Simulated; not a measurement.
# Cd2F6Rb2, r2SCAN with spin-orbit coupling: a self-consistent calculation at fixed positions

Program: an electronic-structure code (development build), plane waves with its own PAW datasets. The cell is a known structure type with other elements put in, at an estimated volume. It was generated, and needn't be a real material.

## Input

Lengths are in Å, energies in eV and positions fractional. Keys for the starting density, mixing and convergence are left out.

```yaml
crystal:
  lattice:
    - [-3.209488, 3.209488, 4.275939]
    - [3.209488, -3.209488, 4.275939]
    - [3.209488, 3.209488, -4.275939]
  atoms:
    - { symbol: Cd, position: [0.5, 0.0, 0.5] }
    - { symbol: Cd, position: [0.0, 0.5, 0.5] }
    - { symbol: F, position: [0.75, 0.25, 0.5] }
    - { symbol: F, position: [0.25, 0.75, 0.5] }
    - { symbol: Rb, position: [0.25, 0.25, 0.0] }
    - { symbol: Rb, position: [0.75, 0.75, 0.0] }
    - { symbol: F, position: [0.73, 0.23, 0.96] }
    - { symbol: F, position: [0.23, 0.27, 0.5] }
    - { symbol: F, position: [0.27, 0.77, 0.04] }
    - { symbol: F, position: [0.77, 0.73, 0.5] }
kpoints:
  mp_grid: { grid: [4, 4, 4], shift: [0.0, 0.0, 0.0] }
magnetization:
  noncollinear: true
  spin_orbit: true
scf:
  occupations: { method: methfessel_paxton, width: 0.01 }
hamiltonian:
  pseudopotentials: { kind: paw_fr }
  xc: r2scan
basis:
  ecutwfc: 500
```

## Result

- Free energy: -27935.6048 eV per cell, -2793.5605 eV per atom (its zero depends on the PAW datasets)
- Energy extrapolated to zero smearing: -27935.6048 eV per cell
- Valence electrons: 100
- k-points at the start of the run: 64 (the crystal's symmetry wasn't imposed)
- Spin: spinor wavefunctions, with every site's spin moment under 0.01 μB

Electrons near each atom are the smooth valence density's integral over a sphere (radii in Å: Cd 1.40, F 0.96, Rb 1.40). The spheres may overlap, only waves up to 11 Å⁻¹ are summed, and the values aren't ionic charges.

| Atom | Electrons |
|---|---|
| Cd 1 | 18.78 |
| Cd 2 | 18.78 |
| F 3 | 6.75 |
| F 4 | 6.75 |
| Rb 5 | 7.44 |
| Rb 6 | 7.44 |
| F 7 | 6.73 |
| F 8 | 6.73 |
| F 9 | 6.73 |
| F 10 | 6.73 |

Long-wave Fourier components of the smooth valence density, as the integral over the cell of the density times exp(-iG·r), in electrons:

| h k l | d, Å | Re | Im |
|---|---|---|---|
| 0 0 1 | 4.539 | -33.7 | 0.00 |
| 1 -1 0 | 4.539 | -33.7 | 0.00 |
| 1 1 -1 | 4.276 | 33.0 | 0.00 |
| 1 -1 1 | 3.209 | 26.3 | 0.00 |
| 1 -1 -1 | 3.209 | 26.3 | 0.00 |
| 0 2 -1 | 3.112 | -25.3 | 0.00 |
| 1 1 0 | 3.112 | -25.3 | 0.00 |
| 1 1 -2 | 3.112 | -25.3 | 0.00 |
| 2 0 -1 | 3.112 | -25.3 | 0.00 |
| 0 1 1 | 2.721 | 5.18 | 0.00 |
| 0 1 -2 | 2.721 | -5.18 | 0.00 |
| 1 0 1 | 2.721 | -5.18 | 0.00 |
| 1 0 -2 | 2.721 | 5.18 | 0.00 |
| 1 -2 0 | 2.721 | -5.18 | 0.00 |

This state isn't known to be the ground state.
